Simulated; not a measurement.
# K2LiAlF6, PBEsol: a self-consistent calculation at fixed positions

Program: an electronic-structure code (development build), plane waves with its own PAW datasets. The cell is strained, with displaced atoms. It was generated, and needn't be a real material.

## Input

Lengths are in Å, energies in eV and positions fractional. Keys for the starting density, mixing and convergence are left out.

```yaml
crystal:
  lattice:
    - [0.064091, 3.816091, 3.809789]
    - [3.868987, 0.054858, 3.819022]
    - [3.893528, 3.849865, 0.030317]
  atoms:
    - { symbol: K, position: [0.216999, 0.259382, 0.249572] }
    - { symbol: K, position: [0.742542, 0.723079, 0.753622] }
    - { symbol: Li, position: [0.444747, 0.545209, 0.488967] }
    - { symbol: Al, position: [0.01981, 0.9438, 0.989141] }
    - { symbol: F, position: [0.766455, 0.22564, 0.252849] }
    - { symbol: F, position: [0.241509, 0.742894, 0.246445] }
    - { symbol: F, position: [0.226411, 0.757476, 0.771976] }
    - { symbol: F, position: [0.766221, 0.256407, 0.735775] }
    - { symbol: F, position: [0.231253, 0.221339, 0.78119] }
    - { symbol: F, position: [0.763773, 0.730346, 0.271968] }
kpoints:
  mp_grid: { grid: [4, 4, 4], shift: [0.0, 0.0, 0.0] }
magnetization:
  spin_polarized: false
scf:
  occupations: { method: tetrahedron }
  lower_state_search: "off"
hamiltonian:
  pseudopotentials: { kind: paw }
  xc: pbesol
basis:
  ecutwfc: 420
```

## Result

- Free energy: -8576.0288 eV per cell, -857.6029 eV per atom (its zero depends on the PAW datasets)
- Valence electrons: 66
- k-points at the start of the run: 36
- Spin: not polarised

Electrons near each atom are the smooth valence density's integral over a sphere (radii in Å: K 1.40, Li 1.40, Al 1.40, F 0.96). The spheres may overlap, only waves up to 11 Å⁻¹ are summed, and the values aren't ionic charges.

| Atom | Electrons |
|---|---|
| K 1 | 7.95 |
| K 2 | 7.94 |
| Li 3 | 4.14 |
| Al 4 | 4.97 |
| F 5 | 6.71 |
| F 6 | 6.79 |
| F 7 | 6.86 |
| F 8 | 6.73 |
| F 9 | 6.75 |
| F 10 | 6.77 |

Long-wave Fourier components of the smooth valence density, as its integral over the cell times exp(-iG·r), in electrons:

| h k l | d, Å | Re | Im |
|---|---|---|---|
| 1 1 1 | 4.466 | 2.06 | 0.01 |
| 0 0 1 | 4.419 | -0.18 | -0.27 |
| 0 1 0 | 4.381 | -1.44 | 0.86 |
| 1 0 0 | 4.367 | 3.97 | -0.62 |
| 0 1 1 | 3.848 | 3.04 | 0.23 |
| 1 0 1 | 3.805 | 2.69 | -3.53 |
| 1 1 0 | 3.799 | 3.28 | -3.24 |
| 1 1 2 | 2.737 | 0.57 | 0.17 |
| 1 2 1 | 2.717 | 0.58 | 0.24 |
| 2 1 1 | 2.696 | 0.44 | 3.48 |
| 1 0 -1 | 2.690 | 0.92 | -2.08 |
| 0 1 -1 | 2.681 | 0.95 | -1.30 |
| 1 -1 0 | 2.675 | 0.26 | 0.72 |
| 1 2 2 | 2.338 | -2.51 | 0.09 |

This state isn't known to be the ground state.
